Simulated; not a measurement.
# Li3Hg, PBE: a self-consistent calculation at fixed positions

Program: an electronic-structure code (development build), plane waves with its own PAW datasets. The cell matches entry 1539517 of the Crystallography Open Database, at 0.980 times its volume per atom.

## Input

Lengths are in Å, energies in eV and positions fractional. Keys for the starting density, mixing and convergence are left out.

```yaml
crystal:
  lattice:
    - [0.0, 3.258808, 3.258808]
    - [3.258808, 0.0, 3.258808]
    - [3.258808, 3.258808, 0.0]
  atoms:
    - { symbol: Li, position: [0.25, 0.25, 0.25] }
    - { symbol: Li, position: [0.75, 0.75, 0.75] }
    - { symbol: Hg, position: [0.0, 0.0, 0.0] }
    - { symbol: Li, position: [0.5, 0.5, 0.5] }
kpoints:
  mp_grid: { grid: [5, 5, 5], shift: [0.0, 0.0, 0.0] }
magnetization:
  spin_polarized: false
scf:
  occupations: { method: fermi_dirac }
  lower_state_search: "off"
hamiltonian:
  pseudopotentials: { kind: paw }
  xc: pbe
basis:
  ecutwfc: 420
```

## Result

- Free energy: -14428.6749 eV per cell, -3607.1687 eV per atom (its zero depends on the PAW datasets)
- Energy extrapolated to zero smearing: -14428.6369 eV per cell
- Valence electrons: 29
- k-points at the start of the run: 10
- Spin: not polarised

Electrons near each atom are the smooth valence density's integral over a sphere (radii in Å: Li 1.40, Hg 1.40). The spheres may overlap, only waves up to 11 Å⁻¹ are summed, and the values aren't ionic charges.

| Atom | Electrons |
|---|---|
| Li 1 | 2.71 |
| Li 2 | 2.71 |
| Hg 3 | 18.61 |
| Li 4 | 2.56 |

Long-wave Fourier components of the smooth valence density, as its integral over the cell times exp(-iG·r), in electrons:

| h k l | d, Å | Re | Im |
|---|---|---|---|
| 1 1 1 | 3.763 | 12.6 | 0.00 |
| 0 1 0 | 3.763 | 12.6 | 0.00 |
| 1 0 0 | 3.763 | 12.6 | 0.00 |
| 0 0 1 | 3.763 | 12.6 | 0.00 |
| 0 1 1 | 3.259 | 11.4 | 0.00 |
| 1 0 1 | 3.259 | 11.4 | 0.00 |
| 1 1 0 | 3.259 | 11.4 | 0.00 |
| 1 1 2 | 2.304 | 14.2 | 0.00 |
| 1 2 1 | 2.304 | 14.2 | 0.00 |
| 1 -1 0 | 2.304 | 14.2 | 0.00 |
| 2 1 1 | 2.304 | 14.2 | 0.00 |
| 0 1 -1 | 2.304 | 14.2 | 0.00 |
| 1 0 -1 | 2.304 | 14.2 | 0.00 |
| 0 1 2 | 1.965 | 6.02 | 0.00 |

This state isn't known to be the ground state.
